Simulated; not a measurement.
# Pr3Tl, r2SCAN: a self-consistent calculation at fixed positions

Program: an electronic-structure code (development build), plane waves with its own PAW datasets. The cell matches entry 1537799 of the Crystallography Open Database, at 0.970 times its volume per atom.

## Input

Lengths are in Å, energies in eV and positions fractional. Keys for the starting density, mixing and convergence are left out.

```yaml
crystal:
  lattice:
    - [4.87593674, 0.0, 0.0]
    - [0.0, 4.87593674, 0.0]
    - [0.0, 0.0, 4.87593674]
  atoms:
    - { symbol: Pr, position: [0.0, 0.5, 0.5] }
    - { symbol: Pr, position: [0.5, 0.0, 0.5] }
    - { symbol: Pr, position: [0.5, 0.5, 0.0] }
    - { symbol: Tl, position: [0.0, 0.0, 0.0] }
kpoints:
  mp_grid: { grid: [4, 4, 4], shift: [0.5, 0.5, 0.5] }
magnetization:
  spin_polarized: false
scf:
  occupations: { method: fermi_dirac }
  lower_state_search: standard
hamiltonian:
  pseudopotentials: { kind: paw }
  xc: r2scan
basis:
  ecutwfc: 500
```

## Result

- Free energy: -32302.1812 eV per cell, -8075.5453 eV per atom (its zero depends on the PAW datasets)
- Energy extrapolated to zero smearing: -32301.8579 eV per cell
- Valence electrons: 52
- k-points at the start of the run: 4
- Spin: not polarised

Electrons near each atom are the smooth valence density's integral over a sphere (radii in Å: Pr 1.40, Tl 1.40). The spheres may overlap, only waves up to 11 Å⁻¹ are summed, and the values aren't ionic charges.

| Atom | Electrons |
|---|---|
| Pr 1 | 10.50 |
| Pr 2 | 10.50 |
| Pr 3 | 10.50 |
| Tl 4 | 11.44 |

Long-wave Fourier components of the smooth valence density, as its integral over the cell times exp(-iG·r), in electrons:

| h k l | d, Å | Re | Im |
|---|---|---|---|
| 0 0 1 | 4.876 | 0.96 | 0.00 |
| 0 1 0 | 4.876 | 0.96 | 0.00 |
| 1 0 0 | 4.876 | 0.96 | 0.00 |
| 0 1 1 | 3.448 | 1.41 | 0.00 |
| 0 1 -1 | 3.448 | 1.41 | 0.00 |
| 1 0 1 | 3.448 | 1.41 | 0.00 |
| 1 0 -1 | 3.448 | 1.41 | 0.00 |
| 1 1 0 | 3.448 | 1.41 | 0.00 |
| 1 -1 0 | 3.448 | 1.41 | 0.00 |
| 1 1 1 | 2.815 | 21.5 | 0.00 |
| 1 1 -1 | 2.815 | 21.5 | 0.00 |
| 1 -1 1 | 2.815 | 21.5 | 0.00 |
| 1 -1 -1 | 2.815 | 21.5 | 0.00 |
| 0 0 2 | 2.438 | 17.0 | 0.00 |

This state isn't known to be the ground state.
